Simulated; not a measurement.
# BiAlP2S7, r2SCAN: a self-consistent calculation at fixed positions

Program: an electronic-structure code (development build), plane waves with its own PAW datasets. The cell is a known structure type with other elements put in, at an estimated volume. It was generated, and needn't be a real material.

## Input

Lengths are in Å, energies in eV and positions fractional. Keys for the starting density, mixing and convergence are left out.

```yaml
crystal:
  lattice:
    - [4.22671, 4.698965, 0.0]
    - [4.22671, -4.698965, 0.0]
    - [0.875703, 0.0, -6.587677]
  atoms:
    - { symbol: Bi, position: [0.89716, 0.10284, 0.0] }
    - { symbol: Al, position: [0.48837, 0.51163, 0.5] }
    - { symbol: P, position: [0.94007, 0.66113, 0.5753] }
    - { symbol: P, position: [0.33887, 0.05993, 0.4247] }
    - { symbol: S, position: [0.67587, 0.64289, 0.7663] }
    - { symbol: S, position: [0.35711, 0.32413, 0.2337] }
    - { symbol: S, position: [0.84387, 0.52393, 0.3352] }
    - { symbol: S, position: [0.47607, 0.15613, 0.6648] }
    - { symbol: S, position: [0.17438, 0.54942, 0.7166] }
    - { symbol: S, position: [0.45058, 0.82562, 0.2834] }
    - { symbol: S, position: [0.0073, 0.9927, 0.5] }
kpoints:
  mp_grid: { grid: [3, 3, 3], shift: [0.0, 0.0, 0.0] }
magnetization:
  spin_polarized: false
scf:
  occupations: { method: fermi_dirac }
  lower_state_search: "off"
hamiltonian:
  pseudopotentials: { kind: paw }
  xc: r2scan
basis:
  ecutwfc: 500
```

## Result

- Free energy: -20813.4273 eV per cell, -1892.1298 eV per atom (its zero depends on the PAW datasets)
- Energy extrapolated to zero smearing: -20813.3394 eV per cell
- Valence electrons: 70
- k-points at the start of the run: 10
- Spin: not polarised

Electrons near each atom are the smooth valence density's integral over a sphere (radii in Å: Bi 1.40, Al 1.40, P 1.39, S 1.32). The spheres may overlap, only waves up to 11 Å⁻¹ are summed, and the values aren't ionic charges.

| Atom | Electrons |
|---|---|
| Bi 1 | 12.52 |
| Al 2 | 2.40 |
| P 3 | 5.81 |
| P 4 | 5.81 |
| S 5 | 5.54 |
| S 6 | 5.54 |
| S 7 | 5.54 |
| S 8 | 5.54 |
| S 9 | 5.55 |
| S 10 | 5.55 |
| S 11 | 5.53 |

Long-wave Fourier components of the smooth valence density, as its integral over the cell times exp(-iG·r), in electrons:

| h k l | d, Å | Re | Im |
|---|---|---|---|
| 0 0 1 | 6.588 | -7.50 | 0.00 |
| 0 1 0 | 6.255 | 4.54 | -3.37 |
| 1 0 0 | 6.255 | 4.54 | 3.37 |
| 0 1 1 | 4.776 | 3.11 | -10.9 |
| 1 0 1 | 4.776 | 3.11 | 10.9 |
| 1 -1 0 | 4.699 | 6.07 | 0.62 |
| 0 1 -1 | 4.328 | 8.25 | -4.64 |
| 1 0 -1 | 4.328 | 8.25 | 4.64 |
| 1 1 0 | 4.190 | 0.98 | 0.00 |
| 1 -1 1 | 3.825 | 2.21 | 15.8 |
| 1 -1 -1 | 3.825 | 2.21 | 15.8 |
| 1 1 1 | 3.767 | 4.99 | 0.00 |
| 1 1 -1 | 3.342 | 15.3 | 0.00 |
| 0 0 2 | 3.294 | 0.28 | 0.00 |

This state isn't known to be the ground state.
